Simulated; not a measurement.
# GeNCa3, a composed functional: a self-consistent calculation at fixed positions

Program: an electronic-structure code (development build), plane waves with its own PAW datasets. The cell is a known structure type with other elements put in, at an estimated volume. It was generated, and needn't be a real material.

## Input

Lengths are in Å, energies in eV and positions fractional. Keys for the starting density, mixing and convergence are left out.

```yaml
crystal:
  lattice:
    - [4.699135, 0.0, 0.0]
    - [0.0, 4.699135, 0.0]
    - [0.0, 0.0, 4.699135]
  atoms:
    - { symbol: Ge, position: [0.5, 0.5, 0.5] }
    - { symbol: "N", position: [0.0, 0.0, 0.0] }
    - { symbol: Ca, position: [0.0, 0.5, 0.5] }
    - { symbol: Ca, position: [0.5, 0.0, 0.5] }
    - { symbol: Ca, position: [0.5, 0.5, 0.0] }
kpoints:
  mp_grid: { grid: [4, 4, 4], shift: [0.5, 0.5, 0.5] }
magnetization:
  spin_polarized: false
scf:
  occupations: { method: fermi_dirac }
  lower_state_search: "off"
hamiltonian:
  pseudopotentials: { kind: paw }
  xc: { exchange: { pbe: 0.21, rpw86: 0.79 }, correlation: pbe }
basis:
  ecutwfc: 420
```

## Result

- Free energy: -10195.7122 eV per cell, -2039.1424 eV per atom (its zero depends on the PAW datasets)
- Energy extrapolated to zero smearing: -10195.6637 eV per cell
- Valence electrons: 49
- k-points at the start of the run: 4
- Spin: not polarised

Electrons near each atom are the smooth valence density's integral over a sphere (radii in Å: Ge 1.40, N 1.02, Ca 1.40). The spheres may overlap, only waves up to 11 Å⁻¹ are summed, and the values aren't ionic charges.

| Atom | Electrons |
|---|---|
| Ge 1 | 14.04 |
| N 2 | 4.33 |
| Ca 3 | 8.85 |
| Ca 4 | 8.85 |
| Ca 5 | 8.85 |

Long-wave Fourier components of the smooth valence density, as its integral over the cell times exp(-iG·r), in electrons:

| h k l | d, Å | Re | Im |
|---|---|---|---|
| 0 0 1 | 4.699 | -15.1 | 0.00 |
| 0 1 0 | 4.699 | -15.1 | 0.00 |
| 1 0 0 | 4.699 | -15.1 | 0.00 |
| 0 1 1 | 3.323 | 8.18 | 0.00 |
| 0 1 -1 | 3.323 | 8.18 | 0.00 |
| 1 0 1 | 3.323 | 8.18 | 0.00 |
| 1 0 -1 | 3.323 | 8.18 | 0.00 |
| 1 1 0 | 3.323 | 8.18 | 0.00 |
| 1 -1 0 | 3.323 | 8.18 | 0.00 |
| 1 1 1 | 2.713 | 9.41 | 0.00 |
| 1 1 -1 | 2.713 | 9.41 | 0.00 |
| 1 -1 1 | 2.713 | 9.41 | 0.00 |
| 1 -1 -1 | 2.713 | 9.41 | 0.00 |
| 0 0 2 | 2.350 | 24.1 | 0.00 |

This state isn't known to be the ground state.
